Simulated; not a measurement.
# Rh2Ba2, r2SCAN: a self-consistent calculation at fixed positions

Program: an electronic-structure code (development build), plane waves with its own PAW datasets. The cell is a known structure type with other elements put in, then strained and with its atoms displaced. It was generated, and needn't be a real material.

## Input

Lengths are in Å, energies in eV and positions fractional. Keys for the starting density, mixing and convergence are left out.

```yaml
crystal:
  lattice:
    - [2.416026, 4.209401, 0.003293]
    - [-2.443669, 4.225361, 0.011717]
    - [-0.009029, 0.009289, 5.232552]
  atoms:
    - { symbol: Rh, position: [0.99321, 0.046536, 0.956171], spin: 1.0 }
    - { symbol: Rh, position: [0.955183, 0.0681, 0.497349], spin: 1.0 }
    - { symbol: Ba, position: [0.381216, 0.310997, 0.265479] }
    - { symbol: Ba, position: [0.669818, 0.679889, 0.750689] }
kpoints:
  mp_grid: { grid: [4, 4, 4], shift: [0.5, 0.5, 0.0] }
magnetization:
  spin_polarized: true
scf:
  occupations: { method: fermi_dirac }
hamiltonian:
  pseudopotentials: { kind: paw }
  xc: r2scan
basis:
  ecutwfc: 500
```

## Result

- Free energy: -24759.4950 eV per cell, -6189.8738 eV per atom (its zero depends on the PAW datasets)
- Energy extrapolated to zero smearing: -24759.4508 eV per cell
- Valence electrons: 54
- k-points at the start of the run: 32
- Spin: collinear
- Total spin moment of the cell: about 0.4 μB

Electrons near each atom are the smooth valence density's integral over a sphere (radii in Å: Rh 1.40, Ba 1.40). The spheres may overlap, only waves up to 11 Å⁻¹ are summed, and the values aren't ionic charges. The spin moments are the program's own, from other spheres that don't overlap.

| Atom | Electrons | Spin moment, μB |
|---|---|---|
| Rh 1 | 16.39 | 0.23 |
| Rh 2 | 16.45 | 0.20 |
| Ba 3 | 7.52 | -0.01 |
| Ba 4 | 7.53 | -0.01 |

Long-wave Fourier components of the smooth valence density, as its integral over the cell times exp(-iG·r), in electrons:

| h k l | d, Å | Re | Im |
|---|---|---|---|
| 0 0 1 | 5.232 | -1.17 | 3.76 |
| 0 1 0 | 4.223 | 20.7 | -9.60 |
| 1 1 0 | 4.217 | 21.1 | -4.58 |
| 1 0 0 | 4.199 | 19.6 | 5.39 |
| 0 1 1 | 3.294 | -6.28 | 4.64 |
| 1 1 1 | 3.289 | 7.23 | 0.47 |
| 0 1 -1 | 3.279 | 6.76 | -0.69 |
| 1 1 -1 | 3.278 | -8.27 | -3.35 |
| 1 0 -1 | 3.277 | 6.61 | -6.39 |
| 1 0 1 | 3.273 | -6.01 | 1.42 |
| 0 0 2 | 2.616 | 12.6 | 5.83 |
| 1 2 0 | 2.441 | 18.8 | -9.62 |
| 1 -1 0 | 2.430 | 18.5 | 7.73 |
| 2 1 0 | 2.427 | 20.8 | -1.72 |

This state isn't known to be the ground state.
